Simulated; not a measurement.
# Ag6Te4Rb2, PBE: a self-consistent calculation at fixed positions

Program: an electronic-structure code (development build), plane waves with its own PAW datasets. The cell is strained, with displaced atoms. It was generated, and needn't be a real material.

## Input

Lengths are in Å, energies in eV and positions fractional. Keys for the starting density, mixing and convergence are left out.

```yaml
crystal:
  lattice:
    - [0.016167, 4.684375, 0.017377]
    - [8.898694, -2.311468, -0.058317]
    - [3.689347, -0.019182, -8.584866]
  atoms:
    - { symbol: Ag, position: [0.659086, 0.370298, 0.558633] }
    - { symbol: Ag, position: [0.343733, 0.615127, 0.475526] }
    - { symbol: Te, position: [0.490398, 0.010621, 0.780329] }
    - { symbol: Te, position: [0.473622, 0.933934, 0.225277] }
    - { symbol: Te, position: [0.14653, 0.373867, 0.334886] }
    - { symbol: Te, position: [0.820363, 0.604015, 0.678061] }
    - { symbol: Ag, position: [0.020136, 0.108296, 0.57106] }
    - { symbol: Ag, position: [0.944607, 0.889874, 0.396275] }
    - { symbol: Rb, position: [0.194731, 0.270582, 0.97745] }
    - { symbol: Rb, position: [0.894887, 0.760361, 0.052073] }
    - { symbol: Ag, position: [0.515906, 0.162678, 0.372676] }
    - { symbol: Ag, position: [0.402327, 0.827048, 0.652326] }
kpoints:
  mp_grid: { grid: [4, 3, 2], shift: [0.5, 0.5, 0.5] }
magnetization:
  spin_polarized: false
scf:
  occupations: { method: fermi_dirac }
  lower_state_search: "off"
hamiltonian:
  pseudopotentials: { kind: paw }
  xc: pbe
basis:
  ecutwfc: 420
```

## Result

- Free energy: -80001.4389 eV per cell, -6666.7866 eV per atom (its zero depends on the PAW datasets)
- Energy extrapolated to zero smearing: -80001.4385 eV per cell
- Valence electrons: 196
- k-points at the start of the run: 12
- Spin: not polarised

Electrons near each atom are the smooth valence density's integral over a sphere (radii in Å: Ag 1.40, Te 1.40, Rb 1.40). The spheres may overlap, only waves up to 11 Å⁻¹ are summed, and the values aren't ionic charges.

| Atom | Electrons |
|---|---|
| Ag 1 | 17.98 |
| Ag 2 | 18.00 |
| Te 3 | 14.26 |
| Te 4 | 14.17 |
| Te 5 | 14.17 |
| Te 6 | 14.12 |
| Ag 7 | 18.12 |
| Ag 8 | 18.04 |
| Rb 9 | 7.44 |
| Rb 10 | 7.47 |
| Ag 11 | 18.01 |
| Ag 12 | 18.16 |

Long-wave Fourier components of the smooth valence density, as its integral over the cell times exp(-iG·r), in electrons:

| h k l | d, Å | Re | Im |
|---|---|---|---|
| 0 0 1 | 8.564 | -81.4 | 1.43 |
| 0 1 0 | 8.163 | 25.3 | 3.05 |
| 0 1 1 | 7.625 | -7.51 | -0.48 |
| 0 1 -1 | 4.995 | 15.0 | 9.32 |
| 0 1 2 | 4.629 | -4.34 | -3.84 |
| 1 0 0 | 4.514 | -20.2 | -7.38 |
| 1 -1 0 | 4.492 | -11.7 | -2.21 |
| 0 2 1 | 4.438 | 13.9 | 11.7 |
| 0 0 2 | 4.282 | 8.17 | -1.94 |
| 1 -1 -1 | 4.184 | -10.7 | 6.50 |
| 1 0 1 | 4.175 | -6.47 | -6.20 |
| 0 2 0 | 4.082 | 3.00 | 8.90 |
| 1 0 -1 | 3.833 | 15.7 | 5.61 |
| 0 2 2 | 3.813 | -23.5 | -11.5 |

This state isn't known to be the ground state.
